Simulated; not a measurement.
# RhLi2O2, PBEsol: a self-consistent calculation at fixed positions

Program: an electronic-structure code (development build), plane waves with its own PAW datasets. The cell is a known structure type with other elements put in, then strained and with its atoms displaced. It was generated, and needn't be a real material.

## Input

Lengths are in Å, energies in eV and positions fractional. Keys for the starting density, mixing and convergence are left out.

```yaml
crystal:
  lattice:
    - [0.005355, 3.008146, -0.003029]
    - [3.788489, 0.006732, 0.02973]
    - [1.859743, 1.5122, -4.793173]
  atoms:
    - { symbol: Rh, position: [0.04564, 0.955069, 0.992721] }
    - { symbol: Li, position: [0.285748, 0.287965, 0.485369] }
    - { symbol: Li, position: [0.735926, 0.725442, 0.542551] }
    - { symbol: O, position: [0.613777, 0.158043, 0.703777] }
    - { symbol: O, position: [0.255399, 0.844337, 0.284034] }
kpoints:
  mp_grid: { grid: [6, 5, 4], shift: [0.0, 0.0, 0.0] }
magnetization:
  spin_polarized: false
scf:
  occupations: { method: fermi_dirac, width: 0.0448 }
  lower_state_search: "off"
hamiltonian:
  pseudopotentials: { kind: paw }
  xc: pbesol
basis:
  ecutwfc: 420
```

## Result

- Free energy: -7865.9145 eV per cell, -1573.1829 eV per atom (its zero depends on the PAW datasets)
- Energy extrapolated to zero smearing: -7865.8944 eV per cell
- Valence electrons: 35
- k-points at the start of the run: 62
- Spin: not polarised

Electrons near each atom are the smooth valence density's integral over a sphere (radii in Å: Rh 1.40, Li 1.40, O 0.95). The spheres may overlap, only waves up to 11 Å⁻¹ are summed, and the values aren't ionic charges.

| Atom | Electrons |
|---|---|
| Rh 1 | 16.78 |
| Li 2 | 4.19 |
| Li 3 | 4.02 |
| O 4 | 5.73 |
| O 5 | 5.78 |

Long-wave Fourier components of the smooth valence density, as its integral over the cell times exp(-iG·r), in electrons:

| h k l | d, Å | Re | Im |
|---|---|---|---|
| 0 0 1 | 4.806 | 6.65 | 0.96 |
| 0 1 0 | 3.543 | 16.0 | 3.28 |
| 0 1 1 | 3.506 | 17.7 | 4.01 |
| 1 0 1 | 2.873 | 3.94 | -5.37 |
| 1 0 0 | 2.869 | 5.92 | -4.36 |
| 0 1 -1 | 2.465 | 2.48 | 2.46 |
| 0 1 2 | 2.428 | 1.77 | 2.57 |
| 0 0 2 | 2.403 | 5.29 | -0.24 |
| 1 1 1 | 2.360 | 5.22 | -3.35 |
| 1 -1 0 | 2.352 | 3.67 | -7.54 |
| 1 0 2 | 2.195 | 13.2 | 1.04 |
| 1 0 -1 | 2.191 | 14.6 | -0.06 |
| 1 1 0 | 2.125 | 7.56 | 1.65 |
| 1 -1 1 | 2.122 | 3.99 | -2.93 |

This state isn't known to be the ground state.
